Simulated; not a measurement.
# B8RuZr2, PBE: a self-consistent calculation at fixed positions

Program: an electronic-structure code (development build), plane waves with its own PAW datasets. The cell is a known structure type with other elements put in, then strained and with its atoms displaced. It was generated, and needn't be a real material.

## Input

Lengths are in Å, energies in eV and positions fractional. Keys for the starting density, mixing and convergence are left out.

```yaml
crystal:
  lattice:
    - [3.410924, -0.013429, -0.033215]
    - [-0.013429, 3.407691, -0.001725]
    - [-0.085566, -0.004445, 8.989281]
  atoms:
    - { symbol: B, position: [0.996406, 0.504958, 0.890938] }
    - { symbol: B, position: [0.558136, 0.005738, 0.871038] }
    - { symbol: B, position: [0.987563, 0.471785, 0.11904] }
    - { symbol: B, position: [0.462534, 0.994659, 0.113175] }
    - { symbol: B, position: [0.029429, 0.511392, 0.505416] }
    - { symbol: B, position: [0.522967, 0.975722, 0.509468] }
    - { symbol: Ru, position: [0.984799, 0.992638, 0.000848] }
    - { symbol: Zr, position: [0.012351, 0.003153, 0.696989] }
    - { symbol: Zr, position: [0.01643, 0.002233, 0.308819] }
    - { symbol: B, position: [0.487075, 0.52016, 0.710724] }
    - { symbol: B, position: [0.499364, 0.496873, 0.295958] }
kpoints:
  mp_grid: { grid: [5, 5, 2], shift: [0.5, 0.0, 0.0] }
magnetization:
  spin_polarized: false
scf:
  occupations: { method: gaussian, width: 0.0238 }
  lower_state_search: "off"
hamiltonian:
  pseudopotentials: { kind: paw }
  xc: pbe
basis:
  ecutwfc: 420
```

## Result

- Free energy: -15486.9175 eV per cell, -1407.9016 eV per atom (its zero depends on the PAW datasets)
- Energy extrapolated to zero smearing: -15486.9161 eV per cell
- Valence electrons: 64
- k-points at the start of the run: 26
- Spin: not polarised

Electrons near each atom are the smooth valence density's integral over a sphere (radii in Å: B 1.15, Ru 1.40, Zr 1.40). The spheres may overlap, only waves up to 11 Å⁻¹ are summed, and the values aren't ionic charges.

| Atom | Electrons |
|---|---|
| B 1 | 3.23 |
| B 2 | 3.28 |
| B 3 | 3.16 |
| B 4 | 3.19 |
| B 5 | 2.61 |
| B 6 | 2.61 |
| Ru 7 | 17.03 |
| Zr 8 | 10.84 |
| Zr 9 | 10.71 |
| B 10 | 2.72 |
| B 11 | 2.67 |

Long-wave Fourier components of the smooth valence density, as its integral over the cell times exp(-iG·r), in electrons:

| h k l | d, Å | Re | Im |
|---|---|---|---|
| 0 0 1 | 8.988 | 8.65 | 0.41 |
| 0 0 2 | 4.494 | 0.86 | 0.09 |
| 1 0 0 | 3.410 | 21.5 | -0.05 |
| 0 1 0 | 3.408 | 21.5 | 0.55 |
| 1 0 -1 | 3.209 | 7.39 | 1.84 |
| 0 1 -1 | 3.188 | 6.85 | -0.20 |
| 0 1 1 | 3.185 | 6.18 | 0.29 |
| 1 0 1 | 3.168 | 6.12 | 1.54 |
| 0 0 3 | 2.996 | 16.3 | -0.61 |
| 1 0 -2 | 2.742 | 3.42 | 1.45 |
| 0 1 -2 | 2.717 | 2.49 | 0.61 |
| 0 1 2 | 2.714 | 2.37 | 0.73 |
| 1 0 2 | 2.692 | 2.34 | 1.76 |
| 1 -1 0 | 2.420 | 13.1 | 0.43 |

This state isn't known to be the ground state.
